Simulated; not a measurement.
# Lu2Fe2O8, RPBE: a self-consistent calculation at fixed positions

Program: an electronic-structure code (development build), plane waves with its own PAW datasets. The cell is a known structure type with other elements put in, at an estimated volume. It was generated, and needn't be a real material.

## Input

Lengths are in Å, energies in eV and positions fractional. Keys for the starting density, mixing and convergence are left out.

```yaml
crystal:
  lattice:
    - [-3.51106116, 3.51106116, 3.13468719]
    - [3.51106116, -3.51106116, 3.13468719]
    - [3.51106116, 3.51106116, -3.13468719]
  atoms:
    - { symbol: Lu, position: [0.875, 0.125, 0.75] }
    - { symbol: Lu, position: [0.125, 0.875, 0.25] }
    - { symbol: Fe, position: [0.625, 0.375, 0.25] }
    - { symbol: Fe, position: [0.375, 0.625, 0.75] }
    - { symbol: O, position: [0.6452, 0.2083, 0.4369] }
    - { symbol: O, position: [0.2083, 0.2714, 0.5631] }
    - { symbol: O, position: [0.2714, 0.2083, 0.0631] }
    - { symbol: O, position: [0.2083, 0.6452, 0.9369] }
    - { symbol: O, position: [0.3548, 0.7917, 0.5631] }
    - { symbol: O, position: [0.7917, 0.3548, 0.0631] }
    - { symbol: O, position: [0.7286, 0.7917, 0.9369] }
    - { symbol: O, position: [0.7917, 0.7286, 0.4369] }
kpoints:
  mp_grid: { grid: [4, 4, 4], shift: [0.5, 0.5, 0.5] }
magnetization:
  spin_polarized: false
scf:
  occupations: { method: fermi_dirac }
  lower_state_search: "off"
hamiltonian:
  pseudopotentials: { kind: paw }
  xc: rpbe
basis:
  ecutwfc: 420
```

## Result

- Free energy: -43017.7446 eV per cell, -3584.8120 eV per atom (its zero depends on the PAW datasets)
- Energy extrapolated to zero smearing: -43017.5826 eV per cell
- Valence electrons: 130
- k-points at the start of the run: 11
- Spin: not polarised

Electrons near each atom are the smooth valence density's integral over a sphere (radii in Å: Lu 1.40, Fe 1.40, O 0.95). The spheres may overlap, only waves up to 11 Å⁻¹ are summed, and the values aren't ionic charges.

| Atom | Electrons |
|---|---|
| Lu 1 | 22.88 |
| Lu 2 | 22.88 |
| Fe 3 | 18.50 |
| Fe 4 | 18.50 |
| O 5 | 5.72 |
| O 6 | 5.72 |
| O 7 | 5.72 |
| O 8 | 5.72 |
| O 9 | 5.72 |
| O 10 | 5.72 |
| O 11 | 5.72 |
| O 12 | 5.72 |

Long-wave Fourier components of the smooth valence density, as its integral over the cell times exp(-iG·r), in electrons:

| h k l | d, Å | Re | Im |
|---|---|---|---|
| 0 1 0 | 4.677 | 7.84 | 0.00 |
| 0 1 -1 | 4.677 | -7.84 | 0.00 |
| 1 0 0 | 4.677 | 7.84 | 0.00 |
| 1 0 -1 | 4.677 | 7.84 | 0.00 |
| 1 -1 1 | 3.511 | -67.1 | 0.00 |
| 1 -1 -1 | 3.511 | 67.1 | 0.00 |
| 0 1 1 | 2.808 | -1.34 | 0.00 |
| 0 1 -2 | 2.808 | 1.34 | 0.00 |
| 1 0 1 | 2.808 | 1.34 | 0.00 |
| 1 0 -2 | 2.808 | 1.34 | 0.00 |
| 1 -2 0 | 2.808 | 1.34 | 0.00 |
| 1 -2 1 | 2.808 | 1.34 | 0.00 |
| 2 -1 0 | 2.808 | 1.34 | 0.00 |
| 2 -1 -1 | 2.808 | -1.34 | 0.00 |

This state isn't known to be the ground state.
